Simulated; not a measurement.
# Hf4O8, PBE with spin-orbit coupling: a self-consistent calculation at fixed positions

Program: an electronic-structure code (development build), plane waves with its own PAW datasets. The cell is strained, with displaced atoms. It was generated, and needn't be a real material.

## Input

Lengths are in Å, energies in eV and positions fractional. Keys for the starting density, mixing and convergence are left out.

```yaml
crystal:
  lattice:
    - [4.997267, -0.001777, 0.04446]
    - [-0.001789, 5.068553, -0.02844]
    - [-0.76064, -0.028655, 5.122892]
  atoms:
    - { symbol: Hf, position: [0.298085, 0.024929, 0.266328] }
    - { symbol: Hf, position: [0.705659, 0.553472, 0.29909] }
    - { symbol: Hf, position: [0.687753, 0.922249, 0.787437] }
    - { symbol: Hf, position: [0.300618, 0.449702, 0.769439] }
    - { symbol: O, position: [0.084006, 0.344503, 0.367138] }
    - { symbol: O, position: [0.956531, 0.797716, 0.129398] }
    - { symbol: O, position: [0.901626, 0.661655, 0.642224] }
    - { symbol: O, position: [0.052248, 0.186593, 0.823379] }
    - { symbol: O, position: [0.400774, 0.740883, 0.474109] }
    - { symbol: O, position: [0.527465, 0.263743, 0.045218] }
    - { symbol: O, position: [0.56893, 0.226234, 0.479453] }
    - { symbol: O, position: [0.457977, 0.730366, 0.977729] }
kpoints:
  mp_grid: { grid: [4, 4, 4], shift: [0.0, 0.0, 0.0] }
magnetization:
  noncollinear: true
  spin_orbit: true
scf:
  occupations: { method: fermi_dirac, width: 0.0125 }
hamiltonian:
  pseudopotentials: { kind: paw_fr }
  xc: pbe
basis:
  ecutwfc: 420
```

## Result

- Free energy: -67515.0560 eV per cell, -5626.2547 eV per atom (its zero depends on the PAW datasets)
- Energy extrapolated to zero smearing: -67515.0560 eV per cell
- Valence electrons: 152
- k-points at the start of the run: 36
- Spin: spinor wavefunctions, with every site's spin moment under 0.01 μB

Electrons near each atom are the smooth valence density's integral over a sphere (radii in Å: Hf 1.40, O 0.95). The spheres may overlap, only waves up to 11 Å⁻¹ are summed, and the values aren't ionic charges.

| Atom | Electrons |
|---|---|
| Hf 1 | 24.98 |
| Hf 2 | 24.71 |
| Hf 3 | 24.71 |
| Hf 4 | 24.96 |
| O 5 | 5.77 |
| O 6 | 5.80 |
| O 7 | 5.88 |
| O 8 | 5.78 |
| O 9 | 5.97 |
| O 10 | 5.92 |
| O 11 | 5.89 |
| O 12 | 6.05 |

Long-wave Fourier components of the smooth valence density, as its integral over the cell times exp(-iG·r), in electrons:

| h k l | d, Å | Re | Im |
|---|---|---|---|
| 0 0 1 | 5.129 | -2.22 | -0.90 |
| 0 1 0 | 5.068 | -3.41 | 7.46 |
| 1 0 0 | 4.950 | -27.7 | -1.69 |
| 1 0 -1 | 3.836 | 0.04 | -1.71 |
| 0 1 -1 | 3.626 | 9.78 | 3.80 |
| 0 1 1 | 3.585 | 8.75 | -1.31 |
| 1 -1 0 | 3.545 | 21.0 | -0.49 |
| 1 1 0 | 3.537 | -25.2 | -4.06 |
| 1 0 1 | 3.339 | -2.54 | -1.10 |
| 1 1 -1 | 3.069 | 56.8 | 17.4 |
| 1 -1 -1 | 3.049 | 68.6 | 3.60 |
| 1 -1 1 | 2.800 | -53.7 | 16.7 |
| 1 1 1 | 2.777 | -48.7 | 6.62 |
| 0 0 2 | 2.565 | -45.8 | 23.5 |

This state isn't known to be the ground state.
